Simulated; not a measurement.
# PbK3H, HSE06: a self-consistent calculation at fixed positions

Program: an electronic-structure code (development build), plane waves with its own PAW datasets. The cell is a known structure type with other elements put in, then strained and with its atoms displaced. It was generated, and needn't be a real material.

## Input

Lengths are in Å, energies in eV and positions fractional. Keys for the starting density, mixing and convergence are left out.

```yaml
crystal:
  lattice:
    - [5.428615, 0.047044, 0.056213]
    - [0.047044, 5.166307, 0.173819]
    - [0.056213, 0.173819, 5.215692]
  atoms:
    - { symbol: Pb, position: [0.508214, 0.511703, 0.443948] }
    - { symbol: K, position: [0.474899, 0.014234, 0.991706] }
    - { symbol: K, position: [0.055981, 0.493726, 0.961486] }
    - { symbol: K, position: [0.019543, 0.966766, 0.538219] }
    - { symbol: H, position: [0.013985, 0.987477, 0.972055] }
kpoints:
  mp_grid: { grid: [2, 2, 2], shift: [0, 0, 0] }
magnetization:
  spin_polarized: false
scf:
  occupations: { method: fermi_dirac }
hamiltonian:
  pseudopotentials: { kind: paw }
  xc: hse06
basis:
  ecutwfc: 420
```

## Result

The hybrid ran on the mesh above. Its free energy and density were then corrected to a 4×4×4 mesh, by adding the change that a PBE run showed between the two meshes.

- Free energy: -16541.5440 eV per cell, -3308.3088 eV per atom (its zero depends on the PAW datasets)
- Valence electrons: 42
- k-points at the start of the run: 8
- Spin: not polarised

Electrons near each atom are the smooth valence density's integral over a sphere (radii in Å: Pb 1.40, K 1.40, H 0.66). The spheres may overlap, only waves up to 11 Å⁻¹ are summed, and the values aren't ionic charges.

| Atom | Electrons |
|---|---|
| Pb 1 | 12.01 |
| K 2 | 7.87 |
| K 3 | 7.88 |
| K 4 | 7.89 |
| H 5 | 0.65 |

Long-wave Fourier components of the smooth valence density, as its integral over the cell times exp(-iG·r), in electrons:

| h k l | d, Å | Re | Im |
|---|---|---|---|
| 1 0 0 | 5.427 | -3.44 | -3.97 |
| 0 0 1 | 5.206 | -2.41 | 0.05 |
| 0 1 0 | 5.157 | -3.28 | 1.47 |
| 1 0 1 | 3.796 | 4.24 | 3.02 |
| 0 1 1 | 3.792 | 4.13 | 1.09 |
| 1 1 0 | 3.770 | 4.41 | 0.79 |
| 1 0 -1 | 3.720 | 2.38 | -8.41 |
| 1 -1 0 | 3.708 | 4.42 | -1.08 |
| 0 1 -1 | 3.548 | 3.83 | -5.87 |
| 1 1 1 | 3.149 | -22.3 | -1.08 |
| 1 -1 -1 | 3.070 | -20.6 | 4.66 |
| 1 -1 1 | 2.973 | -19.8 | -0.73 |
| 1 1 -1 | 2.966 | -19.6 | 4.14 |
| 2 0 0 | 2.714 | 19.6 | -3.48 |

This state isn't known to be the ground state.
